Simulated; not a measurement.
# CeB2Cr2C, r2SCAN: a self-consistent calculation at fixed positions

Program: an electronic-structure code (development build), plane waves with its own PAW datasets. The cell is a known structure type with other elements put in, at an estimated volume. It was generated, and needn't be a real material.

## Input

Lengths are in Å, energies in eV and positions fractional. Keys for the starting density, mixing and convergence are left out.

```yaml
crystal:
  lattice:
    - [3.762876, 0.0, 0.0]
    - [0.0, 3.762876, 0.0]
    - [0.0, 0.0, 4.956235]
  atoms:
    - { symbol: Ce, position: [0.0, 0.0, 0.0] }
    - { symbol: B, position: [0.5, 0.5, 0.224] }
    - { symbol: B, position: [0.5, 0.5, 0.776] }
    - { symbol: Cr, position: [0.0, 0.5, 0.5] }
    - { symbol: Cr, position: [0.5, 0.0, 0.5] }
    - { symbol: C, position: [0.0, 0.0, 0.5] }
kpoints:
  mp_grid: { grid: [5, 5, 4], shift: [0.0, 0.0, 0.0] }
magnetization:
  spin_polarized: false
scf:
  occupations: { method: fermi_dirac }
  lower_state_search: standard
hamiltonian:
  pseudopotentials: { kind: paw }
  xc: r2scan
basis:
  ecutwfc: 500
```

## Result

- Free energy: -13920.5586 eV per cell, -2320.0931 eV per atom (its zero depends on the PAW datasets)
- Energy extrapolated to zero smearing: -13920.4759 eV per cell
- Valence electrons: 50
- k-points at the start of the run: 18
- Spin: not polarised

Electrons near each atom are the smooth valence density's integral over a sphere (radii in Å: Ce 1.40, B 1.15, Cr 1.40, C 1.06). The spheres may overlap, only waves up to 11 Å⁻¹ are summed, and the values aren't ionic charges.

| Atom | Electrons |
|---|---|
| Ce 1 | 9.45 |
| B 2 | 2.66 |
| B 3 | 2.66 |
| Cr 4 | 14.38 |
| Cr 5 | 14.38 |
| C 6 | 4.31 |

Long-wave Fourier components of the smooth valence density, as its integral over the cell times exp(-iG·r), in electrons:

| h k l | d, Å | Re | Im |
|---|---|---|---|
| 0 0 1 | 4.956 | -18.2 | 0.00 |
| 0 1 0 | 3.763 | 5.52 | 0.00 |
| 1 0 0 | 3.763 | 5.52 | 0.00 |
| 0 1 1 | 2.997 | 1.69 | 0.00 |
| 0 1 -1 | 2.997 | 1.69 | 0.00 |
| 1 0 1 | 2.997 | 1.69 | 0.00 |
| 1 0 -1 | 2.997 | 1.69 | 0.00 |
| 1 1 0 | 2.661 | -9.38 | 0.00 |
| 1 -1 0 | 2.661 | -9.38 | 0.00 |
| 0 0 2 | 2.478 | 19.2 | 0.00 |
| 1 1 1 | 2.344 | 16.5 | 0.00 |
| 1 1 -1 | 2.344 | 16.5 | 0.00 |
| 1 -1 1 | 2.344 | 16.5 | 0.00 |
| 1 -1 -1 | 2.344 | 16.5 | 0.00 |

This state isn't known to be the ground state.
